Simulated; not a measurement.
# Sr2F12P2, a composed functional: a self-consistent calculation at fixed positions

Program: an electronic-structure code (development build), plane waves with its own PAW datasets. The cell is a known structure type with other elements put in, at an estimated volume. It was generated, and needn't be a real material.

## Input

Lengths are in Å, energies in eV and positions fractional. Keys for the starting density, mixing and convergence are left out.

```yaml
crystal:
  lattice:
    - [5.026624, 0.0, 0.0]
    - [0.0, 5.026624, 0.0]
    - [0.0, 0.0, 8.644636]
  atoms:
    - { symbol: Sr, position: [0.0, 0.0, 0.0] }
    - { symbol: Sr, position: [0.0, 0.0, 0.5] }
    - { symbol: F, position: [0.196, 0.196, 0.25] }
    - { symbol: F, position: [0.804, 0.196, 0.75] }
    - { symbol: F, position: [0.804, 0.804, 0.25] }
    - { symbol: F, position: [0.196, 0.804, 0.75] }
    - { symbol: F, position: [0.804, 0.804, 0.75] }
    - { symbol: F, position: [0.196, 0.804, 0.25] }
    - { symbol: F, position: [0.196, 0.196, 0.75] }
    - { symbol: F, position: [0.804, 0.196, 0.25] }
    - { symbol: F, position: [0.0, 0.5, 0.5] }
    - { symbol: F, position: [0.5, 0.0, 0.0] }
    - { symbol: F, position: [0.5, 0.5, 0.0] }
    - { symbol: F, position: [0.5, 0.5, 0.5] }
    - { symbol: P, position: [0.5, 0.5, 0.25] }
    - { symbol: P, position: [0.5, 0.5, 0.75] }
kpoints:
  mp_grid: { grid: [4, 4, 2], shift: [0.0, 0.0, 0.5] }
magnetization:
  spin_polarized: false
scf:
  occupations: { method: fermi_dirac, width: 0.0742 }
  lower_state_search: "off"
hamiltonian:
  pseudopotentials: { kind: paw }
  xc: { exchange: r2scan, correlation: pbesol }
basis:
  ecutwfc: 500
```

## Result

- Free energy: -18377.2767 eV per cell, -1148.5798 eV per atom (its zero depends on the PAW datasets)
- Energy extrapolated to zero smearing: -18377.1799 eV per cell
- Valence electrons: 114
- k-points at the start of the run: 6
- Spin: not polarised

Electrons near each atom are the smooth valence density's integral over a sphere (radii in Å: Sr 1.40, F 0.96, P 1.39). The spheres may overlap, only waves up to 11 Å⁻¹ are summed, and the values aren't ionic charges.

| Atom | Electrons |
|---|---|
| Sr 1 | 8.00 |
| Sr 2 | 8.00 |
| F 3 | 6.66 |
| F 4 | 6.66 |
| F 5 | 6.66 |
| F 6 | 6.66 |
| F 7 | 6.66 |
| F 8 | 6.66 |
| F 9 | 6.66 |
| F 10 | 6.66 |
| F 11 | 6.68 |
| F 12 | 6.68 |
| F 13 | 6.64 |
| F 14 | 6.64 |
| P 15 | 3.68 |
| P 16 | 3.68 |

Long-wave Fourier components of the smooth valence density, as its integral over the cell times exp(-iG·r), in electrons:

| h k l | d, Å | Re | Im |
|---|---|---|---|
| 0 1 0 | 5.027 | 12.5 | 0.00 |
| 1 0 0 | 5.027 | 12.5 | 0.00 |
| 0 1 1 | 4.345 | 13.1 | 0.00 |
| 0 1 -1 | 4.345 | 13.1 | 0.00 |
| 1 0 1 | 4.345 | -13.1 | 0.00 |
| 1 0 -1 | 4.345 | -13.1 | 0.00 |
| 0 0 2 | 4.322 | -17.2 | 0.00 |
| 1 1 0 | 3.554 | 19.7 | 0.00 |
| 1 -1 0 | 3.554 | 19.7 | 0.00 |
| 0 1 2 | 3.277 | -12.8 | 0.00 |
| 0 1 -2 | 3.277 | -12.8 | 0.00 |
| 1 0 2 | 3.277 | -12.8 | 0.00 |
| 1 0 -2 | 3.277 | -12.8 | 0.00 |
| 1 1 2 | 2.745 | 1.63 | 0.00 |

This state isn't known to be the ground state.
